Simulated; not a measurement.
# Zn2CuAs2O8, a composed functional: a self-consistent calculation at fixed positions

Program: an electronic-structure code (development build), plane waves with its own PAW datasets. The cell matches entry 9008119 of the Crystallography Open Database, at 1.032 times its volume per atom.

## Input

Lengths are in Å, energies in eV and positions fractional. Keys for the starting density, mixing and convergence are left out.

```yaml
crystal:
  lattice:
    - [5.14343154, 0.0, 0.0]
    - [0.47580278, 6.80424457, 0.0]
    - [-2.04951094, -1.78065802, 4.61644706]
  atoms:
    - { symbol: Zn, position: [0.2332, 0.1855, 0.742] }
    - { symbol: Zn, position: [0.7668, 0.8145, 0.258] }
    - { symbol: Cu, position: [0.5, 0.5, 0.5] }
    - { symbol: As, position: [0.8607, 0.2785, 0.136] }
    - { symbol: As, position: [0.1393, 0.7215, 0.864] }
    - { symbol: O, position: [0.18, 0.342, 0.123] }
    - { symbol: O, position: [0.82, 0.658, 0.877] }
    - { symbol: O, position: [0.892, 0.116, 0.339] }
    - { symbol: O, position: [0.108, 0.884, 0.661] }
    - { symbol: O, position: [0.65, 0.163, 0.755] }
    - { symbol: O, position: [0.35, 0.837, 0.245] }
    - { symbol: O, position: [0.748, 0.527, 0.283] }
    - { symbol: O, position: [0.252, 0.473, 0.717] }
kpoints:
  mp_grid: { grid: [4, 3, 4], shift: [0.5, 0.5, 0.5] }
magnetization:
  spin_polarized: false
scf:
  occupations: { method: fermi_dirac, width: 0.0483 }
  lower_state_search: "off"
hamiltonian:
  pseudopotentials: { kind: paw }
  xc: { exchange: pbe, correlation: lda }
basis:
  ecutwfc: 420
```

## Result

- Free energy: -27744.8158 eV per cell, -2134.2166 eV per atom (its zero depends on the PAW datasets)
- Energy extrapolated to zero smearing: -27744.7959 eV per cell
- Valence electrons: 121
- k-points at the start of the run: 24
- Spin: not polarised

Electrons near each atom are the smooth valence density's integral over a sphere (radii in Å: Zn 1.40, Cu 1.40, As 1.40, O 0.95). The spheres may overlap, only waves up to 11 Å⁻¹ are summed, and the values aren't ionic charges.

| Atom | Electrons |
|---|---|
| Zn 1 | 11.43 |
| Zn 2 | 11.43 |
| Cu 3 | 18.46 |
| As 4 | 15.75 |
| As 5 | 15.75 |
| O 6 | 5.76 |
| O 7 | 5.76 |
| O 8 | 5.74 |
| O 9 | 5.74 |
| O 10 | 5.64 |
| O 11 | 5.64 |
| O 12 | 5.77 |
| O 13 | 5.77 |

Long-wave Fourier components of the smooth valence density, as its integral over the cell times exp(-iG·r), in electrons:

| h k l | d, Å | Re | Im |
|---|---|---|---|
| 0 1 0 | 6.348 | -16.8 | 0.00 |
| 1 0 0 | 4.737 | 7.43 | 0.00 |
| 0 0 1 | 4.616 | -1.69 | 0.00 |
| 0 1 -1 | 4.604 | 8.15 | 0.00 |
| 1 0 -1 | 4.212 | -8.63 | 0.00 |
| 1 1 -1 | 4.022 | 4.94 | 0.00 |
| 1 -1 0 | 3.947 | 12.9 | 0.00 |
| 1 1 0 | 3.662 | 16.0 | 0.00 |
| 0 1 1 | 3.223 | 6.45 | 0.00 |
| 0 2 -1 | 3.210 | -53.1 | 0.00 |
| 0 2 0 | 3.174 | -14.1 | 0.00 |
| 1 -1 -1 | 3.154 | -42.6 | 0.00 |
| 1 2 -1 | 2.925 | 15.4 | 0.00 |
| 1 -1 1 | 2.867 | -7.09 | 0.00 |

This state isn't known to be the ground state.
